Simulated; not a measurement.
# SiCs2F6, PBE: a self-consistent calculation at fixed positions

Program: an electronic-structure code (development build), plane waves with its own PAW datasets. The cell is strained, with displaced atoms. It was generated, and needn't be a real material.

## Input

Lengths are in Å, energies in eV and positions fractional. Keys for the starting density, mixing and convergence are left out.

```yaml
crystal:
  lattice:
    - [-0.016088, 4.575207, 4.519677]
    - [4.458295, 0.056974, 4.446615]
    - [4.463028, 4.506877, 0.052241]
  atoms:
    - { symbol: Si, position: [0.006429, 0.976241, 0.033357] }
    - { symbol: Cs, position: [0.215379, 0.239653, 0.259571] }
    - { symbol: Cs, position: [0.777543, 0.722092, 0.731496] }
    - { symbol: F, position: [0.774439, 0.217256, 0.216738] }
    - { symbol: F, position: [0.218883, 0.791238, 0.16834] }
    - { symbol: F, position: [0.192742, 0.774696, 0.807364] }
    - { symbol: F, position: [0.796439, 0.153782, 0.793159] }
    - { symbol: F, position: [0.21635, 0.231661, 0.76715] }
    - { symbol: F, position: [0.800782, 0.777549, 0.218693] }
kpoints:
  mp_grid: { grid: [4, 4, 4], shift: [0.0, 0.0, 0.5] }
magnetization:
  spin_polarized: false
scf:
  occupations: { method: fermi_dirac }
  lower_state_search: "off"
hamiltonian:
  pseudopotentials: { kind: paw }
  xc: pbe
basis:
  ecutwfc: 420
```

## Result

- Free energy: -16836.6619 eV per cell, -1870.7402 eV per atom (its zero depends on the PAW datasets)
- Energy extrapolated to zero smearing: -16836.6619 eV per cell
- Valence electrons: 64
- k-points at the start of the run: 32
- Spin: not polarised

Electrons near each atom are the smooth valence density's integral over a sphere (radii in Å: Si 1.40, Cs 1.40, F 0.96). The spheres may overlap, only waves up to 11 Å⁻¹ are summed, and the values aren't ionic charges.

| Atom | Electrons |
|---|---|
| Si 1 | 5.17 |
| Cs 2 | 6.70 |
| Cs 3 | 6.70 |
| F 4 | 6.67 |
| F 5 | 6.81 |
| F 6 | 6.69 |
| F 7 | 6.65 |
| F 8 | 6.64 |
| F 9 | 6.72 |

Long-wave Fourier components of the smooth valence density, as its integral over the cell times exp(-iG·r), in electrons:

| h k l | d, Å | Re | Im |
|---|---|---|---|
| 1 0 0 | 5.232 | 14.4 | 0.00 |
| 1 1 1 | 5.207 | 10.1 | 0.49 |
| 0 0 1 | 5.128 | 11.6 | 0.17 |
| 0 1 0 | 5.120 | 11.1 | 1.07 |
| 1 0 1 | 4.511 | 6.45 | -1.48 |
| 0 1 1 | 4.469 | 5.00 | 2.81 |
| 1 1 0 | 4.456 | 4.78 | 2.89 |
| 2 1 1 | 3.215 | -1.15 | 1.81 |
| 1 -1 0 | 3.179 | -0.19 | 0.02 |
| 1 1 2 | 3.171 | -0.01 | -1.97 |
| 1 0 -1 | 3.163 | -1.48 | -2.47 |
| 1 2 1 | 3.148 | -3.50 | 6.33 |
| 0 1 -1 | 3.127 | 0.11 | 2.44 |
| 2 0 1 | 2.739 | -2.77 | -0.48 |

This state isn't known to be the ground state.
